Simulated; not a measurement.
# Rb4Se4, PBE: a self-consistent calculation at fixed positions

Program: an electronic-structure code (development build), plane waves with its own PAW datasets. The cell is a known structure type with other elements put in, then strained and with its atoms displaced. It was generated, and needn't be a real material.

## Input

Lengths are in Å, energies in eV and positions fractional. Keys for the starting density, mixing and convergence are left out.

```yaml
crystal:
  lattice:
    - [-4.418275, 4.282829, 3.875624]
    - [4.325896, -4.316272, 3.808101]
    - [4.483083, 4.38108, -3.913941]
  atoms:
    - { symbol: Rb, position: [0.241534, 0.255403, 0.998995] }
    - { symbol: Rb, position: [0.754249, 0.747287, 0.998725] }
    - { symbol: Rb, position: [0.756043, 0.257407, 0.497392] }
    - { symbol: Rb, position: [0.25233, 0.751215, 0.505957] }
    - { symbol: Se, position: [0.681953, 0.180897, 0.850459] }
    - { symbol: Se, position: [0.181219, 0.302137, 0.497927] }
    - { symbol: Se, position: [0.315491, 0.809111, 0.150097] }
    - { symbol: Se, position: [0.822389, 0.679694, 0.496856] }
kpoints:
  mp_grid: { grid: [3, 3, 3], shift: [0.0, 0.5, 0.0] }
magnetization:
  spin_polarized: false
scf:
  occupations: { method: fermi_dirac, width: 0.0145 }
  lower_state_search: "off"
hamiltonian:
  pseudopotentials: { kind: paw }
  xc: pbe
basis:
  ecutwfc: 420
```

## Result

- Free energy: -34947.3589 eV per cell, -4368.4199 eV per atom (its zero depends on the PAW datasets)
- Energy extrapolated to zero smearing: -34947.3535 eV per cell
- Valence electrons: 100
- k-points at the start of the run: 14
- Spin: not polarised

Electrons near each atom are the smooth valence density's integral over a sphere (radii in Å: Rb 1.40, Se 1.40). The spheres may overlap, only waves up to 11 Å⁻¹ are summed, and the values aren't ionic charges.

| Atom | Electrons |
|---|---|
| Rb 1 | 7.46 |
| Rb 2 | 7.46 |
| Rb 3 | 7.55 |
| Rb 4 | 7.56 |
| Se 5 | 14.82 |
| Se 6 | 14.80 |
| Se 7 | 14.82 |
| Se 8 | 14.82 |

Long-wave Fourier components of the smooth valence density, as the integral over the cell of the density times exp(-iG·r), in electrons:

| h k l | d, Å | Re | Im |
|---|---|---|---|
| 0 0 1 | 6.221 | -12.0 | -0.26 |
| 1 -1 0 | 6.131 | -9.55 | -0.36 |
| 1 0 -1 | 5.859 | 1.95 | 0.50 |
| 0 1 -1 | 5.772 | -3.74 | -0.05 |
| 1 0 0 | 5.723 | 1.33 | -0.24 |
| 0 1 0 | 5.721 | -0.13 | -0.25 |
| 1 -1 -1 | 4.403 | -9.84 | 2.17 |
| 1 -1 1 | 4.332 | -9.37 | 1.53 |
| 1 1 -1 | 3.841 | 28.4 | 2.25 |
| 1 0 -2 | 3.549 | 35.4 | -0.18 |
| 0 1 -2 | 3.510 | -33.5 | -1.03 |
| 2 -1 -1 | 3.504 | -32.9 | 2.38 |
| 0 1 1 | 3.476 | 31.8 | 1.35 |
| 1 0 1 | 3.459 | -32.8 | -0.20 |

This state isn't known to be the ground state.
